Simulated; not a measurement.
# Bi2O9SrTa2, PBE: a self-consistent calculation at fixed positions

Program: an electronic-structure code (development build), plane waves with its own PAW datasets. The cell is strained, with displaced atoms. It was generated, and needn't be a real material.

## Input

Lengths are in Å, energies in eV and positions fractional. Keys for the starting density, mixing and convergence are left out.

```yaml
crystal:
  lattice:
    - [-2.07563713, 2.00396037, 12.78440711]
    - [1.93366568, -1.99935466, 12.76151281]
    - [2.0965177, 2.02023523, -12.78368773]
  atoms:
    - { symbol: Bi, position: [0.19801121, 0.19922784, 0.99582477] }
    - { symbol: Bi, position: [0.80274743, 0.80480183, 0.00833433] }
    - { symbol: O, position: [0.49764196, 0.49661246, 0.99375053] }
    - { symbol: O, position: [0.34425942, 0.35299838, 0.00399652] }
    - { symbol: O, position: [0.65162985, 0.65585483, 0.00138668] }
    - { symbol: Sr, position: [0.99767067, 0.99779577, 0.99576217] }
    - { symbol: O, position: [0.75249216, 0.2481371, 0.50080573] }
    - { symbol: O, position: [0.2493716, 0.75447637, 0.50291145] }
    - { symbol: O, position: [0.58025692, 0.0825487, 0.51201828] }
    - { symbol: O, position: [0.07314971, 0.57644771, 0.49881281] }
    - { symbol: O, position: [0.43130039, 0.92621411, 0.50918696] }
    - { symbol: O, position: [0.92900156, 0.42153641, 0.50126062] }
    - { symbol: Ta, position: [0.41801603, 0.41571678, 0.00549402] }
    - { symbol: Ta, position: [0.590519, 0.5826614, 0.0003387] }
kpoints:
  mp_grid: { grid: [5, 5, 6], shift: [0.0, 0.5, 0.5] }
magnetization:
  spin_polarized: false
scf:
  occupations: { method: gaussian, width: 0.1152 }
  lower_state_search: "off"
hamiltonian:
  pseudopotentials: { kind: paw }
  xc: pbe
basis:
  ecutwfc: 420
```

## Result

- Free energy: -53317.7839 eV per cell, -3808.4131 eV per atom (its zero depends on the PAW datasets)
- Energy extrapolated to zero smearing: -53317.7823 eV per cell
- Valence electrons: 120
- k-points at the start of the run: 75
- Spin: not polarised

Electrons near each atom are the smooth valence density's integral over a sphere (radii in Å: Bi 1.40, O 0.95, Sr 1.40, Ta 1.40). The spheres may overlap, only waves up to 11 Å⁻¹ are summed, and the values aren't ionic charges.

| Atom | Electrons |
|---|---|
| Bi 1 | 12.46 |
| Bi 2 | 12.46 |
| O 3 | 5.68 |
| O 4 | 5.81 |
| O 5 | 5.84 |
| Sr 6 | 8.01 |
| O 7 | 5.60 |
| O 8 | 5.60 |
| O 9 | 5.75 |
| O 10 | 5.75 |
| O 11 | 5.75 |
| O 12 | 5.75 |
| Ta 13 | 12.12 |
| Ta 14 | 12.21 |

Long-wave Fourier components of the smooth valence density, as the integral over the cell of the density times exp(-iG·r), in electrons:

| h k l | d, Å | Re | Im |
|---|---|---|---|
| 1 1 -1 | 12.772 | 1.76 | 0.04 |
| 2 2 -2 | 6.386 | 5.18 | -0.08 |
| 3 3 -3 | 4.258 | -21.1 | 0.18 |
| 1 0 -1 | 3.987 | -13.6 | 0.41 |
| 1 0 0 | 3.975 | -12.7 | 0.58 |
| 0 1 -1 | 3.975 | -13.8 | -0.56 |
| 0 1 0 | 3.974 | -12.9 | -0.33 |
| 2 1 -2 | 3.658 | -3.05 | 0.33 |
| 2 1 -1 | 3.639 | -3.73 | 0.27 |
| 1 2 -2 | 3.638 | -3.41 | -0.05 |
| 1 2 -1 | 3.627 | -4.50 | -0.07 |
| 4 4 -4 | 3.193 | -12.6 | 0.01 |
| 3 2 -3 | 3.181 | 28.0 | -0.30 |
| 3 2 -2 | 3.162 | 28.1 | -0.65 |

This state isn't known to be the ground state.
